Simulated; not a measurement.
# Fe2Cr4S8Hg, LDA: a self-consistent calculation at fixed positions

Program: an electronic-structure code (development build), plane waves with its own PAW datasets. The cell is a crystal's, with a point defect. It was generated, and needn't be a real material.

## Input

Lengths are in Å, energies in eV and positions fractional. Keys for the starting density, mixing and convergence are left out.

```yaml
crystal:
  lattice:
    - [-0.004213, 5.069399, 5.067541]
    - [5.067711, 0.001505, 5.061824]
    - [5.073387, 5.069357, -0.004171]
  atoms:
    - { symbol: Fe, position: [0.005915, 0.002216, 0.016568] }
    - { symbol: Fe, position: [0.23558, 0.243848, 0.262802] }
    - { symbol: Cr, position: [0.634425, 0.619345, 0.589409] }
    - { symbol: Cr, position: [0.14177, 0.623092, 0.622572] }
    - { symbol: Cr, position: [0.674331, 0.596082, 0.116128] }
    - { symbol: Cr, position: [0.670136, 0.103214, 0.610787] }
    - { symbol: S, position: [0.424954, 0.366131, 0.378397] }
    - { symbol: S, position: [0.390991, 0.912358, 0.866361] }
    - { symbol: S, position: [0.341445, 0.363353, 0.886188] }
    - { symbol: S, position: [0.85073, 0.399872, 0.879545] }
    - { symbol: S, position: [0.874257, 0.334515, 0.382411] }
    - { symbol: S, position: [0.871477, 0.889805, 0.848736] }
    - { symbol: S, position: [0.370789, 0.881848, 0.381006] }
    - { symbol: S, position: [0.833469, 0.888319, 0.418305] }
    - { symbol: Hg, position: [0.111554, 0.598492, 0.256382] }
kpoints:
  mp_grid: { grid: [3, 3, 3], shift: [0.5, 0.0, 0.5] }
magnetization:
  spin_polarized: false
scf:
  occupations: { method: fermi_dirac }
  lower_state_search: "off"
hamiltonian:
  pseudopotentials: { kind: paw }
  xc: lda
basis:
  ecutwfc: 420
```

## Result

- Free energy: -42609.9053 eV per cell, -2840.6604 eV per atom (its zero depends on the PAW datasets)
- Energy extrapolated to zero smearing: -42609.5007 eV per cell
- Valence electrons: 156
- k-points at the start of the run: 14
- Spin: not polarised

Electrons near each atom are the smooth valence density's integral over a sphere (radii in Å: Fe 1.40, Cr 1.40, S 1.32, Hg 1.40). The spheres may overlap, only waves up to 11 Å⁻¹ are summed, and the values aren't ionic charges.

| Atom | Electrons |
|---|---|
| Fe 1 | 15.79 |
| Fe 2 | 16.51 |
| Cr 3 | 13.12 |
| Cr 4 | 13.25 |
| Cr 5 | 13.35 |
| Cr 6 | 13.97 |
| S 7 | 5.47 |
| S 8 | 5.24 |
| S 9 | 5.27 |
| S 10 | 5.36 |
| S 11 | 5.62 |
| S 12 | 5.35 |
| S 13 | 5.38 |
| S 14 | 5.66 |
| Hg 15 | 19.14 |

Long-wave Fourier components of the smooth valence density, as its integral over the cell times exp(-iG·r), in electrons:

| h k l | d, Å | Re | Im |
|---|---|---|---|
| 1 0 0 | 5.857 | 15.0 | -2.61 |
| 0 0 1 | 5.857 | -8.57 | -16.7 |
| 1 1 1 | 5.851 | 5.44 | -1.90 |
| 0 1 0 | 5.849 | -14.9 | 9.73 |
| 0 1 1 | 5.073 | 4.60 | 12.1 |
| 1 0 1 | 5.069 | -7.31 | -14.8 |
| 1 1 0 | 5.067 | -3.98 | 13.5 |
| 1 0 -1 | 3.588 | 33.5 | 9.48 |
| 1 1 2 | 3.586 | 28.3 | -21.8 |
| 1 -1 0 | 3.585 | 10.2 | 1.04 |
| 2 1 1 | 3.584 | 36.6 | -9.94 |
| 0 1 -1 | 3.583 | 16.6 | -14.2 |
| 1 2 1 | 3.581 | 11.0 | 3.74 |
| 0 1 2 | 3.060 | 33.0 | 17.2 |

This state isn't known to be the ground state.
